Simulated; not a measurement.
# Zn2P2Nd, PBE: a self-consistent calculation at fixed positions

Program: an electronic-structure code (development build), plane waves with its own PAW datasets. The cell is a known structure type with other elements put in, then strained and with its atoms displaced. It was generated, and needn't be a real material.

## Input

Lengths are in Å, energies in eV and positions fractional. Keys for the starting density, mixing and convergence are left out.

```yaml
crystal:
  lattice:
    - [2.046842, 3.562356, 0.013284]
    - [-2.086397, 3.585193, 0.007261]
    - [0.010067, 0.019826, 6.915007]
  atoms:
    - { symbol: Zn, position: [0.339774, 0.330002, 0.632767] }
    - { symbol: Zn, position: [0.664952, 0.667886, 0.366841] }
    - { symbol: P, position: [0.327639, 0.339448, 0.259348] }
    - { symbol: P, position: [0.654845, 0.668237, 0.745212] }
    - { symbol: Nd, position: [0.007053, 0.998337, 0.002504] }
kpoints:
  mp_grid: { grid: [5, 5, 3], shift: [0.0, 0.5, 0.5] }
magnetization:
  spin_polarized: false
scf:
  occupations: { method: fermi_dirac }
  lower_state_search: "off"
hamiltonian:
  pseudopotentials: { kind: paw }
  xc: pbe
basis:
  ecutwfc: 420
```

## Result

- Free energy: -15482.3762 eV per cell, -3096.4752 eV per atom (its zero depends on the PAW datasets)
- Energy extrapolated to zero smearing: -15482.0664 eV per cell
- Valence electrons: 48
- k-points at the start of the run: 38
- Spin: not polarised

Electrons near each atom are the smooth valence density's integral over a sphere (radii in Å: Zn 1.40, P 1.39, Nd 1.40). The spheres may overlap, only waves up to 11 Å⁻¹ are summed, and the values aren't ionic charges.

| Atom | Electrons |
|---|---|
| Zn 1 | 11.25 |
| Zn 2 | 11.26 |
| P 3 | 4.63 |
| P 4 | 4.62 |
| Nd 5 | 11.56 |

Long-wave Fourier components of the smooth valence density, as its integral over the cell times exp(-iG·r), in electrons:

| h k l | d, Å | Re | Im |
|---|---|---|---|
| 0 0 1 | 6.915 | -3.36 | -0.20 |
| 0 1 0 | 3.595 | -3.55 | 0.09 |
| 1 1 0 | 3.574 | -3.38 | -0.28 |
| 1 0 0 | 3.561 | -4.19 | -0.36 |
| 0 0 2 | 3.457 | 1.18 | -0.12 |
| 0 1 1 | 3.190 | 20.5 | 0.23 |
| 0 1 -1 | 3.189 | 5.06 | 0.12 |
| 1 1 1 | 3.182 | 5.17 | -0.25 |
| 1 0 1 | 3.173 | 20.6 | -0.80 |
| 1 1 -1 | 3.167 | 20.4 | -0.45 |
| 1 0 -1 | 3.159 | 5.57 | 0.13 |
| 0 1 2 | 2.493 | -6.06 | -0.29 |
| 1 1 2 | 2.492 | 19.6 | -0.40 |
| 0 1 -2 | 2.492 | 19.8 | 0.27 |

This state isn't known to be the ground state.
